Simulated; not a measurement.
# O5InBiBa2, PBE: a self-consistent calculation at fixed positions

Program: an electronic-structure code (development build), plane waves with its own PAW datasets. The cell is a known structure type with other elements put in, at an estimated volume. It was generated, and needn't be a real material.

## Input

Lengths are in Å, energies in eV and positions fractional. Keys for the starting density, mixing and convergence are left out.

```yaml
crystal:
  lattice:
    - [3.993395, 0.0, 0.0]
    - [0.0, 3.993395, 0.0]
    - [0.0, 0.0, 9.895322]
  atoms:
    - { symbol: O, position: [0.5, 0.5, 0.0], spin: 0.1111 }
    - { symbol: In, position: [0.0, 0.0, 0.5], spin: 0.1111 }
    - { symbol: O, position: [0.5, 0.0, 0.5], spin: 0.1111 }
    - { symbol: O, position: [0.0, 0.5, 0.5], spin: 0.1111 }
    - { symbol: Bi, position: [0.0, 0.0, 0.0], spin: 0.1111 }
    - { symbol: O, position: [0.0, 0.0, 0.3], spin: 0.1111 }
    - { symbol: O, position: [0.0, 0.0, 0.7], spin: 0.1111 }
    - { symbol: Ba, position: [0.5, 0.5, 0.308], spin: 0.1111 }
    - { symbol: Ba, position: [0.5, 0.5, 0.692], spin: 0.1111 }
kpoints:
  mp_grid: { grid: [5, 5, 2], shift: [0.0, 0.0, 0.5] }
magnetization:
  spin_polarized: true
scf:
  occupations: { method: fermi_dirac, width: 0.0383 }
hamiltonian:
  pseudopotentials: { kind: paw }
  xc: pbe
basis:
  ecutwfc: 420
total_charge: 1.0
```

## Result

- Free energy: -32740.4668 eV per cell, -3637.8296 eV per atom (its zero depends on the PAW datasets)
- Energy extrapolated to zero smearing: -32740.4519 eV per cell
- Valence electrons: 77
- k-points at the start of the run: 6
- Spin: collinear
- Total spin moment of the cell: about 0.7 μB

Electrons near each atom are the smooth valence density's integral over a sphere (radii in Å: O 0.95, In 1.40, Bi 1.40, Ba 1.40). The spheres may overlap, only waves up to 11 Å⁻¹ are summed, and the values aren't ionic charges. The spin moments are the program's own, from other spheres that don't overlap.

| Atom | Electrons | Spin moment, μB |
|---|---|---|
| O 1 | 5.36 | -0.01 |
| In 2 | 12.52 | 0.04 |
| O 3 | 5.72 | 0.12 |
| O 4 | 5.72 | 0.12 |
| Bi 5 | 12.29 | 0.00 |
| O 6 | 5.57 | 0.16 |
| O 7 | 5.57 | 0.16 |
| Ba 8 | 7.39 | 0.00 |
| Ba 9 | 7.39 | 0.00 |

Long-wave Fourier components of the smooth valence density, as its integral over the cell times exp(-iG·r), in electrons:

| h k l | d, Å | Re | Im |
|---|---|---|---|
| 0 0 1 | 9.895 | -14.3 | 0.00 |
| 0 0 2 | 4.948 | 19.2 | 0.00 |
| 0 1 0 | 3.993 | 13.7 | 0.00 |
| 1 0 0 | 3.993 | 13.7 | 0.00 |
| 0 1 1 | 3.703 | -4.07 | 0.00 |
| 0 1 -1 | 3.703 | -4.07 | 0.00 |
| 1 0 1 | 3.703 | -4.07 | 0.00 |
| 1 0 -1 | 3.703 | -4.07 | 0.00 |
| 0 0 3 | 3.298 | 10.6 | 0.00 |
| 0 1 2 | 3.107 | 9.18 | 0.00 |
| 0 1 -2 | 3.107 | 9.18 | 0.00 |
| 1 0 2 | 3.107 | 9.18 | 0.00 |
| 1 0 -2 | 3.107 | 9.18 | 0.00 |
| 1 1 0 | 2.824 | 24.9 | 0.00 |

This state isn't known to be the ground state.
